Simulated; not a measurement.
# S8Sc4Cu4, r2SCAN: a self-consistent calculation at fixed positions

Program: an electronic-structure code (development build), plane waves with its own PAW datasets. The cell is a known structure type with other elements put in, at an estimated volume. It was generated, and needn't be a real material.

## Input

Lengths are in Å, energies in eV and positions fractional. Keys for the starting density, mixing and convergence are left out.

```yaml
crystal:
  lattice:
    - [12.78292, 0.0, 0.0]
    - [0.0, 3.801069, 0.0]
    - [0.0, 0.0, 6.067285]
  atoms:
    - { symbol: S, position: [0.4614, 0.25, 0.7631] }
    - { symbol: S, position: [0.0386, 0.75, 0.2631] }
    - { symbol: S, position: [0.9614, 0.25, 0.7369] }
    - { symbol: S, position: [0.5386, 0.75, 0.2369] }
    - { symbol: S, position: [0.2904, 0.25, 0.2282] }
    - { symbol: S, position: [0.2096, 0.75, 0.7282] }
    - { symbol: S, position: [0.7904, 0.25, 0.2718] }
    - { symbol: S, position: [0.7096, 0.75, 0.7718] }
    - { symbol: Sc, position: [0.13486, 0.25, 0.49455] }
    - { symbol: Sc, position: [0.36514, 0.75, 0.99455] }
    - { symbol: Sc, position: [0.63486, 0.25, 0.00545] }
    - { symbol: Sc, position: [0.86514, 0.75, 0.50545] }
    - { symbol: Cu, position: [0.4443, 0.25, 0.3944] }
    - { symbol: Cu, position: [0.0557, 0.75, 0.8944] }
    - { symbol: Cu, position: [0.9443, 0.25, 0.1056] }
    - { symbol: Cu, position: [0.5557, 0.75, 0.6056] }
kpoints:
  mp_grid: { grid: [2, 5, 3], shift: [0.5, 0.0, 0.5] }
magnetization:
  spin_polarized: false
scf:
  occupations: { method: fermi_dirac }
  lower_state_search: "off"
hamiltonian:
  pseudopotentials: { kind: paw }
  xc: r2scan
basis:
  ecutwfc: 500
```

## Result

- Free energy: -42357.4740 eV per cell, -2647.3421 eV per atom (its zero depends on the PAW datasets)
- Energy extrapolated to zero smearing: -42357.4738 eV per cell
- Valence electrons: 168
- k-points at the start of the run: 6
- Spin: not polarised

Electrons near each atom are the smooth valence density's integral over a sphere (radii in Å: S 1.32, Sc 1.40, Cu 1.40). The spheres may overlap, only waves up to 11 Å⁻¹ are summed, and the values aren't ionic charges.

| Atom | Electrons |
|---|---|
| S 1 | 5.56 |
| S 2 | 5.56 |
| S 3 | 5.56 |
| S 4 | 5.56 |
| S 5 | 5.51 |
| S 6 | 5.51 |
| S 7 | 5.51 |
| S 8 | 5.51 |
| Sc 9 | 9.49 |
| Sc 10 | 9.49 |
| Sc 11 | 9.49 |
| Sc 12 | 9.49 |
| Cu 13 | 18.82 |
| Cu 14 | 18.82 |
| Cu 15 | 18.82 |
| Cu 16 | 18.82 |

Long-wave Fourier components of the smooth valence density, as the integral over the cell of the density times exp(-iG·r), in electrons:

| h k l | d, Å | Re | Im |
|---|---|---|---|
| 2 0 0 | 6.391 | 49.7 | 0.00 |
| 1 0 1 | 5.481 | 25.7 | 0.00 |
| 1 0 -1 | 5.481 | 25.7 | 0.00 |
| 2 0 1 | 4.400 | 25.6 | 0.00 |
| 2 0 -1 | 4.400 | -25.6 | 0.00 |
| 3 0 1 | 3.487 | 47.6 | 0.00 |
| 3 0 -1 | 3.487 | 47.6 | 0.00 |
| 2 1 0 | 3.267 | 24.1 | 0.00 |
| 2 -1 0 | 3.267 | -24.1 | 0.00 |
| 0 1 1 | 3.221 | -37.8 | 0.00 |
| 0 1 -1 | 3.221 | 37.8 | 0.00 |
| 4 0 0 | 3.196 | -2.46 | 0.00 |
| 1 1 1 | 3.123 | 33.5 | 0.00 |
| 1 1 -1 | 3.123 | 33.5 | 0.00 |

This state isn't known to be the ground state.
